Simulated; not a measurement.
# Hg2Ce2Cs2Se6, a composed functional +U: a self-consistent calculation at fixed positions

Program: an electronic-structure code (development build), plane waves with its own PAW datasets. The cell matches entry 4313797 of the Crystallography Open Database, at 1.042 times its volume per atom.

## Input

Lengths are in Å, energies in eV and positions fractional. Keys for the starting density, mixing and convergence are left out.

```yaml
crystal:
  lattice:
    - [4.432369, 0.0, 0.0]
    - [2.216185, -7.991931, 0.0]
    - [0.0, 0.0, -11.473124]
  atoms:
    - { symbol: Hg, position: [0.45588, 0.08824, 0.75] }
    - { symbol: Hg, position: [0.54412, 0.91176, 0.25] }
    - { symbol: Ce, position: [0.0, 0.0, 0.0] }
    - { symbol: Ce, position: [0.0, 0.0, 0.5] }
    - { symbol: Cs, position: [0.74296, 0.51408, 0.75] }
    - { symbol: Cs, position: [0.25704, 0.48592, 0.25] }
    - { symbol: Se, position: [0.37457, 0.25086, 0.94952] }
    - { symbol: Se, position: [0.62543, 0.74914, 0.44952] }
    - { symbol: Se, position: [0.62543, 0.74914, 0.05048] }
    - { symbol: Se, position: [0.37457, 0.25086, 0.55048] }
    - { symbol: Se, position: [0.06201, 0.87598, 0.75] }
    - { symbol: Se, position: [0.93799, 0.12402, 0.25] }
kpoints:
  mp_grid: { grid: [4, 3, 2], shift: [0.5, 0.5, 0.5] }
magnetization:
  spin_polarized: false
scf:
  occupations: { method: fermi_dirac }
hamiltonian:
  pseudopotentials: { kind: paw }
  xc: { exchange: { rpw86: 0.39, slater: 0.61 }, correlation: pbe }
  hubbard:
    projectors: all-electron-ortho-atomic
    sites: [{ species: Ce, l: f, u_eff: 3.39 }]
basis:
  ecutwfc: 420
```

## Result

- Free energy: -83672.5575 eV per cell, -6972.7131 eV per atom (its zero depends on the PAW datasets)
- Energy extrapolated to zero smearing: -83672.4214 eV per cell
- Valence electrons: 178
- k-points at the start of the run: 6
- Spin: not polarised

Electrons near each atom are the smooth valence density's integral over a sphere (radii in Å: Hg 1.40, Ce 1.40, Cs 1.40, Se 1.40). The spheres may overlap, only waves up to 11 Å⁻¹ are summed, and the values aren't ionic charges.

| Atom | Electrons |
|---|---|
| Hg 1 | 18.59 |
| Hg 2 | 18.59 |
| Ce 3 | 9.21 |
| Ce 4 | 9.21 |
| Cs 5 | 6.66 |
| Cs 6 | 6.66 |
| Se 7 | 14.97 |
| Se 8 | 14.97 |
| Se 9 | 14.97 |
| Se 10 | 14.97 |
| Se 11 | 14.99 |
| Se 12 | 14.99 |

Eigenvalues of the Hubbard occupation matrices (for one spin):

- Ce 3 4f: 0.00 0.01 0.01 0.01 0.02 0.03 0.50
- Ce 4 4f: 0.00 0.01 0.01 0.01 0.02 0.03 0.50

Long-wave Fourier components of the smooth valence density, as its integral over the cell times exp(-iG·r), in electrons:

| h k l | d, Å | Re | Im |
|---|---|---|---|
| 0 1 0 | 7.992 | 58.1 | 0.00 |
| 0 1 1 | 6.558 | 15.3 | 0.00 |
| 0 1 -1 | 6.558 | -15.3 | 0.00 |
| 0 0 2 | 5.737 | -12.1 | 0.00 |
| 0 1 2 | 4.660 | -20.7 | 0.00 |
| 0 1 -2 | 4.660 | -20.7 | 0.00 |
| 1 1 0 | 4.271 | -29.0 | 0.00 |
| 1 0 0 | 4.271 | -29.0 | 0.00 |
| 1 1 1 | 4.003 | -19.9 | 0.00 |
| 1 1 -1 | 4.003 | 19.9 | 0.00 |
| 1 0 1 | 4.003 | 19.9 | 0.00 |
| 1 0 -1 | 4.003 | -19.9 | 0.00 |
| 0 2 0 | 3.996 | -14.8 | 0.00 |
| 0 2 1 | 3.774 | 2.60 | 0.00 |

This state isn't known to be the ground state.
